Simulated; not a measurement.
# Cr2Cs4F10, a composed functional: a self-consistent calculation at fixed positions

Program: an electronic-structure code (development build), plane waves with its own PAW datasets. The cell is disordered. It was generated, and needn't be a real material.

## Input

Lengths are in Å, energies in eV and positions fractional. Keys for the starting density, mixing and convergence are left out.

```yaml
crystal:
  lattice:
    - [8.132391, -0.291592, 0.516159]
    - [-0.036651, 6.480735, -2.019508]
    - [-0.813567, 0.642788, 7.124224]
  atoms:
    - { symbol: Cr, position: [0.444246, 0.966737, 0.982251] }
    - { symbol: Cr, position: [0.282436, 0.154459, 0.345621] }
    - { symbol: Cs, position: [0.916689, 0.64135, 0.156994] }
    - { symbol: Cs, position: [0.4374, 0.654583, 0.325643] }
    - { symbol: F, position: [0.005387, 0.079605, 0.391628] }
    - { symbol: F, position: [0.221442, 0.294479, 0.08116] }
    - { symbol: F, position: [0.680238, 0.810652, 0.912523] }
    - { symbol: F, position: [0.21976, 0.657708, 0.857718] }
    - { symbol: F, position: [0.168658, 0.76351, 0.606641] }
    - { symbol: F, position: [0.787359, 0.010125, 0.404091] }
    - { symbol: F, position: [0.345822, 0.94839, 0.667313] }
    - { symbol: F, position: [0.217453, 0.868085, 0.107849] }
    - { symbol: Cs, position: [0.951332, 0.072221, 0.801113] }
    - { symbol: Cs, position: [0.520052, 0.373195, 0.771106] }
    - { symbol: F, position: [0.894854, 0.250248, 0.280131] }
    - { symbol: F, position: [0.934623, 0.533809, 0.673224] }
kpoints:
  mp_grid: { grid: [3, 3, 3], shift: [0.5, 0.0, 0.5] }
magnetization:
  spin_polarized: false
scf:
  occupations: { method: fermi_dirac }
  lower_state_search: "off"
hamiltonian:
  pseudopotentials: { kind: paw }
  xc: { exchange: rpw86, correlation: none }
basis:
  ecutwfc: 420
```

## Result

- Free energy: -37381.7528 eV per cell, -2336.3595 eV per atom (its zero depends on the PAW datasets)
- Energy extrapolated to zero smearing: -37381.3449 eV per cell
- Valence electrons: 134
- k-points at the start of the run: 14
- Spin: not polarised

Electrons near each atom are the smooth valence density's integral over a sphere (radii in Å: Cr 1.40, Cs 1.40, F 0.96). The spheres may overlap, only waves up to 11 Å⁻¹ are summed, and the values aren't ionic charges.

| Atom | Electrons |
|---|---|
| Cr 1 | 12.56 |
| Cr 2 | 12.58 |
| Cs 3 | 6.63 |
| Cs 4 | 6.63 |
| F 5 | 6.51 |
| F 6 | 6.58 |
| F 7 | 6.59 |
| F 8 | 6.52 |
| F 9 | 6.50 |
| F 10 | 6.55 |
| F 11 | 6.57 |
| F 12 | 6.60 |
| Cs 13 | 6.64 |
| Cs 14 | 6.63 |
| F 15 | 6.51 |
| F 16 | 6.49 |

Long-wave Fourier components of the smooth valence density, as its integral over the cell times exp(-iG·r), in electrons:

| h k l | d, Å | Re | Im |
|---|---|---|---|
| 1 0 0 | 8.122 | 5.61 | -25.1 |
| 0 0 1 | 7.025 | 6.52 | -4.76 |
| 0 1 0 | 6.622 | 26.8 | 5.77 |
| 1 0 -1 | 5.499 | -10.4 | 3.01 |
| 0 1 -1 | 5.428 | 16.2 | 18.8 |
| 1 -1 0 | 5.321 | -8.06 | -2.74 |
| 1 0 1 | 5.145 | -16.5 | -10.7 |
| 1 1 0 | 4.962 | -4.87 | -14.4 |
| 1 -1 1 | 4.527 | -0.60 | -15.9 |
| 1 1 -1 | 4.500 | -7.16 | -5.32 |
| 0 1 1 | 4.377 | -18.1 | 2.08 |
| 2 0 0 | 4.061 | -7.86 | 22.1 |
| 1 -1 -1 | 4.005 | -14.4 | 17.3 |
| 1 1 1 | 3.718 | -24.8 | 2.44 |

This state isn't known to be the ground state.
